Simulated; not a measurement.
# Ca2Cl4In8, a composed functional: a self-consistent calculation at fixed positions

Program: an electronic-structure code (development build), plane waves with its own PAW datasets. The cell is a known structure type with other elements put in, at an estimated volume. It was generated, and needn't be a real material.

## Input

Lengths are in Å, energies in eV and positions fractional. Keys for the starting density, mixing and convergence are left out.

```yaml
crystal:
  lattice:
    - [6.69067, 0.0, 0.0]
    - [3.345335, -7.339188, 0.0]
    - [0.0, 0.0, -6.687292]
  atoms:
    - { symbol: Ca, position: [0.25, 0.5, 0.75] }
    - { symbol: Ca, position: [0.75, 0.5, 0.25] }
    - { symbol: Cl, position: [0.58227, 0.83546, 0.75] }
    - { symbol: Cl, position: [0.91773, 0.16454, 0.75] }
    - { symbol: Cl, position: [0.41773, 0.16454, 0.25] }
    - { symbol: Cl, position: [0.08227, 0.83546, 0.25] }
    - { symbol: In, position: [0.48323, 0.70094, 0.9135] }
    - { symbol: In, position: [0.01677, 0.29906, 0.9135] }
    - { symbol: In, position: [0.68417, 0.29906, 0.5865] }
    - { symbol: In, position: [0.81583, 0.70094, 0.5865] }
    - { symbol: In, position: [0.51677, 0.29906, 0.0865] }
    - { symbol: In, position: [0.98323, 0.70094, 0.0865] }
    - { symbol: In, position: [0.31583, 0.70094, 0.4135] }
    - { symbol: In, position: [0.18417, 0.29906, 0.4135] }
kpoints:
  mp_grid: { grid: [3, 3, 3], shift: [0.0, 0.0, 0.0] }
magnetization:
  spin_polarized: false
scf:
  occupations: { method: fermi_dirac, width: 0.1099 }
  lower_state_search: "off"
hamiltonian:
  pseudopotentials: { kind: paw }
  xc: { exchange: { pbe: 0.8, b88: 0.2 }, correlation: pbe }
basis:
  ecutwfc: 420
```

## Result

- Free energy: -52731.6922 eV per cell, -3766.5494 eV per atom (its zero depends on the PAW datasets)
- Energy extrapolated to zero smearing: -52731.6024 eV per cell
- Valence electrons: 152
- k-points at the start of the run: 8
- Spin: not polarised

Electrons near each atom are the smooth valence density's integral over a sphere (radii in Å: Ca 1.40, Cl 1.28, In 1.40). The spheres may overlap, only waves up to 11 Å⁻¹ are summed, and the values aren't ionic charges.

| Atom | Electrons |
|---|---|
| Ca 1 | 8.81 |
| Ca 2 | 8.81 |
| Cl 3 | 7.53 |
| Cl 4 | 7.53 |
| Cl 5 | 7.53 |
| Cl 6 | 7.53 |
| In 7 | 12.33 |
| In 8 | 12.33 |
| In 9 | 12.33 |
| In 10 | 12.33 |
| In 11 | 12.33 |
| In 12 | 12.33 |
| In 13 | 12.33 |
| In 14 | 12.33 |

Long-wave Fourier components of the smooth valence density, as its integral over the cell times exp(-iG·r), in electrons:

| h k l | d, Å | Re | Im |
|---|---|---|---|
| 0 1 0 | 7.339 | -33.6 | 0.00 |
| 1 0 1 | 4.502 | -11.6 | 0.00 |
| 1 0 -1 | 4.502 | 11.6 | 0.00 |
| 1 1 1 | 4.502 | 11.6 | 0.00 |
| 1 1 -1 | 4.502 | -11.6 | 0.00 |
| 0 2 0 | 3.670 | -52.8 | 0.00 |
| 1 2 1 | 3.401 | 34.0 | 0.00 |
| 1 2 -1 | 3.401 | -34.0 | 0.00 |
| 1 -1 1 | 3.401 | -34.0 | 0.00 |
| 1 -1 -1 | 3.401 | 34.0 | 0.00 |
| 2 1 0 | 3.345 | -4.46 | 0.00 |
| 0 0 2 | 3.344 | 2.40 | 0.00 |
| 2 0 0 | 3.044 | 5.58 | 0.00 |
| 2 2 0 | 3.044 | 5.58 | 0.00 |

This state isn't known to be the ground state.
